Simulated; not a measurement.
# Se, a composed functional: a self-consistent calculation at fixed positions

Program: an electronic-structure code (development build), plane waves with its own PAW datasets. The system is an isolated atom, molecule or cluster in a periodic box.

## Input

Lengths are in Å, energies in eV and positions fractional. Keys for the starting density, mixing and convergence are left out.

```yaml
crystal:
  lattice:
    - [9.326828, 0.0, 0.0]
    - [0.0, 11.586367, 0.0]
    - [0.0, 0.0, 11.656865]
  atoms:
    - { symbol: Se, position: [0.214979, 0.675421, 0.861049] }
kpoints:
  mp_grid: { grid: [1, 1, 1], shift: [0.0, 0.0, 0.0] }
magnetization:
  spin_polarized: false
scf:
  occupations: { method: fermi_dirac, width: 0.0428 }
  lower_state_search: "off"
hamiltonian:
  pseudopotentials: { kind: paw }
  xc: { exchange: r2scan, correlation: pbe }
basis:
  ecutwfc: 500
```

## Result

- Free energy: -5473.6948 eV per cell, -5473.6948 eV per atom (its zero depends on the PAW datasets)
- Energy extrapolated to zero smearing: -5473.6131 eV per cell
- Valence electrons: 16
- k-points at the start of the run: 1
- Spin: not polarised

Electrons near each atom are the smooth valence density's integral over a sphere (radii in Å: Se 1.40). The spheres may overlap, only waves up to 11 Å⁻¹ are summed, and the values aren't ionic charges.

| Atom | Electrons |
|---|---|
| Se 1 | 14.48 |

Long-wave Fourier components of the smooth valence density, as its integral over the cell times exp(-iG·r), in electrons:

| h k l | d, Å | Re | Im |
|---|---|---|---|
| 0 0 1 | 11.657 | 9.95 | 11.9 |
| 0 1 0 | 11.586 | -6.99 | 13.8 |
| 1 0 0 | 9.327 | 3.32 | -14.9 |
| 0 1 1 | 8.218 | -14.6 | 3.41 |
| 0 1 -1 | 8.218 | 5.91 | 13.8 |
| 1 0 1 | 7.283 | 13.1 | -6.79 |
| 1 0 -1 | 7.283 | -8.97 | -11.7 |
| 1 1 0 | 7.265 | 11.4 | 9.38 |
| 1 -1 0 | 7.265 | -14.3 | 3.63 |
| 1 1 1 | 6.166 | 0.13 | 14.3 |
| 1 1 -1 | 6.166 | 14.1 | -2.63 |
| 1 -1 1 | 6.166 | -11.6 | -8.38 |
| 1 -1 -1 | 6.166 | -6.22 | 12.9 |
| 0 0 2 | 5.828 | -2.47 | 13.9 |

This state isn't known to be the ground state.
